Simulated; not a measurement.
# Ni2S6Co2, r2SCAN: a self-consistent calculation at fixed positions

Program: an electronic-structure code (development build), plane waves with its own PAW datasets. The cell is a known structure type with other elements put in, at an estimated volume. It was generated, and needn't be a real material.

## Input

Lengths are in Å, energies in eV and positions fractional. Keys for the starting density, mixing and convergence are left out.

```yaml
crystal:
  lattice:
    - [6.2217271, 0.0, 0.0]
    - [-3.11086406, 5.38817347, 0.0]
    - [0.0, 0.0, 5.22021663]
  atoms:
    - { symbol: Ni, position: [0.3333, 0.6667, 0.75] }
    - { symbol: Ni, position: [0.6666, 0.3333, 0.25] }
    - { symbol: S, position: [0.1686, 0.3372, 0.25] }
    - { symbol: S, position: [0.8314, 0.1686, 0.75] }
    - { symbol: S, position: [0.6628, 0.8314, 0.25] }
    - { symbol: S, position: [0.8314, 0.6628, 0.75] }
    - { symbol: S, position: [0.1686, 0.8314, 0.25] }
    - { symbol: S, position: [0.3372, 0.1686, 0.75] }
    - { symbol: Co, position: [0.0, 0.0, 0.0] }
    - { symbol: Co, position: [0.0, 0.0, 0.5] }
kpoints:
  mp_grid: { grid: [4, 4, 4], shift: [0.0, 0.0, 0.0] }
magnetization:
  spin_polarized: false
scf:
  occupations: { method: fermi_dirac }
  lower_state_search: "off"
hamiltonian:
  pseudopotentials: { kind: paw }
  xc: r2scan
basis:
  ecutwfc: 500
```

## Result

- Free energy: -27383.4196 eV per cell, -2738.3420 eV per atom (its zero depends on the PAW datasets)
- Energy extrapolated to zero smearing: -27383.1935 eV per cell
- Valence electrons: 106
- k-points at the start of the run: 21
- Spin: not polarised

Electrons near each atom are the smooth valence density's integral over a sphere (radii in Å: Ni 1.38, S 1.32, Co 1.39). The spheres may overlap, only waves up to 11 Å⁻¹ are summed, and the values aren't ionic charges.

| Atom | Electrons |
|---|---|
| Ni 1 | 16.75 |
| Ni 2 | 16.75 |
| S 3 | 5.25 |
| S 4 | 5.25 |
| S 5 | 5.25 |
| S 6 | 5.25 |
| S 7 | 5.25 |
| S 8 | 5.25 |
| Co 9 | 17.48 |
| Co 10 | 17.48 |

Long-wave Fourier components of the smooth valence density, as its integral over the cell times exp(-iG·r), in electrons:

| h k l | d, Å | Re | Im |
|---|---|---|---|
| 1 0 0 | 5.388 | 18.5 | -0.01 |
| 1 -1 0 | 5.388 | 18.5 | -0.01 |
| 0 1 0 | 5.388 | 18.5 | 0.00 |
| 1 0 1 | 3.749 | 19.4 | 0.01 |
| 1 0 -1 | 3.749 | -19.4 | -0.01 |
| 1 -1 1 | 3.749 | -19.4 | -0.01 |
| 1 -1 -1 | 3.749 | 19.4 | 0.01 |
| 0 1 1 | 3.749 | -19.4 | 0.00 |
| 0 1 -1 | 3.749 | 19.4 | 0.00 |
| 2 -1 0 | 3.111 | 47.6 | 0.02 |
| 1 1 0 | 3.111 | 47.6 | 0.01 |
| 1 -2 0 | 3.111 | 47.6 | 0.01 |
| 2 0 0 | 2.694 | 4.71 | -0.01 |
| 2 -2 0 | 2.694 | 4.71 | -0.01 |

This state isn't known to be the ground state.
